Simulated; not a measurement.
# Pb2Pt4O8, r2SCAN: a self-consistent calculation at fixed positions

Program: an electronic-structure code (development build), plane waves with its own PAW datasets. The cell is a slab in vacuum. It was generated, and needn't be a real material.

## Input

Lengths are in Å, energies in eV and positions fractional. Keys for the starting density, mixing and convergence are left out.

```yaml
crystal:
  lattice:
    - [5.624495, 0.0, 0.0]
    - [-2.037576, 5.842995, 0.0]
    - [0.0, 0.0, 21.97886022]
  atoms:
    - { symbol: Pb, position: [0.850907, 0.233655, 0.57597584] }
    - { symbol: Pb, position: [0.82426, 0.154587, 0.38673525] }
    - { symbol: Pt, position: [0.362218, 0.689819, 0.4798292] }
    - { symbol: Pt, position: [0.171476, 0.890905, 0.61326475] }
    - { symbol: Pt, position: [0.846492, 0.692274, 0.48704509] }
    - { symbol: Pt, position: [0.354551, 0.18927, 0.48305825] }
    - { symbol: O, position: [0.282428, 0.402977, 0.42803108] }
    - { symbol: O, position: [0.431139, 0.95253, 0.53835284] }
    - { symbol: O, position: [0.986719, 0.028925, 0.48394724] }
    - { symbol: O, position: [0.73791, 0.345582, 0.48687733] }
    - { symbol: O, position: [0.914119, 0.658829, 0.57582672] }
    - { symbol: O, position: [0.790453, 0.721971, 0.38834619] }
    - { symbol: O, position: [0.423892, 0.953815, 0.42227557] }
    - { symbol: O, position: [0.28024, 0.430451, 0.54389972] }
kpoints:
  mp_grid: { grid: [4, 3, 1], shift: [0.0, 0.0, 0.0] }
magnetization:
  spin_polarized: false
scf:
  occupations: { method: fermi_dirac }
  lower_state_search: "off"
hamiltonian:
  pseudopotentials: { kind: paw }
  xc: r2scan
efield:
  axis: 3
  dipole_correction: true
  amplitude: -0.044
basis:
  ecutwfc: 500
```

## Result

- Free energy: -78521.5194 eV per cell, -5608.6800 eV per atom (its zero depends on the PAW datasets)
- Energy extrapolated to zero smearing: -78521.3834 eV per cell
- Valence electrons: 148
- k-points at the start of the run: 7
- Spin: not polarised

Electrons near each atom are the smooth valence density's integral over a sphere (radii in Å: Pb 1.40, Pt 1.40, O 0.95). The spheres may overlap, only waves up to 11 Å⁻¹ are summed, and the values aren't ionic charges.

| Atom | Electrons |
|---|---|
| Pb 1 | 11.85 |
| Pb 2 | 11.75 |
| Pt 3 | 17.17 |
| Pt 4 | 16.96 |
| Pt 5 | 17.12 |
| Pt 6 | 17.38 |
| O 7 | 5.64 |
| O 8 | 5.66 |
| O 9 | 5.71 |
| O 10 | 5.70 |
| O 11 | 5.69 |
| O 12 | 5.37 |
| O 13 | 5.62 |
| O 14 | 5.58 |

Long-wave Fourier components of the smooth valence density, as the integral over the cell of the density times exp(-iG·r), in electrons:

| h k l | d, Å | Re | Im |
|---|---|---|---|
| 0 0 1 | 21.979 | -133 | -1.24 |
| 0 0 2 | 10.989 | 95.7 | 2.89 |
| 0 0 3 | 7.326 | -51.6 | -5.20 |
| 0 1 0 | 5.843 | 13.3 | 6.07 |
| 0 1 1 | 5.647 | -14.3 | -2.34 |
| 0 1 -1 | 5.647 | -3.95 | -8.49 |
| 0 0 4 | 5.495 | 17.6 | 8.22 |
| 1 0 0 | 5.311 | 7.46 | -7.07 |
| 1 0 1 | 5.162 | 6.46 | 15.4 |
| 1 0 -1 | 5.162 | -14.1 | -0.38 |
| 0 1 2 | 5.159 | 5.54 | -0.41 |
| 0 1 -2 | 5.159 | -7.43 | 8.22 |
| 1 -1 0 | 4.793 | -4.49 | -12.6 |
| 1 0 2 | 4.782 | -18.2 | -22.0 |

This state isn't known to be the ground state.
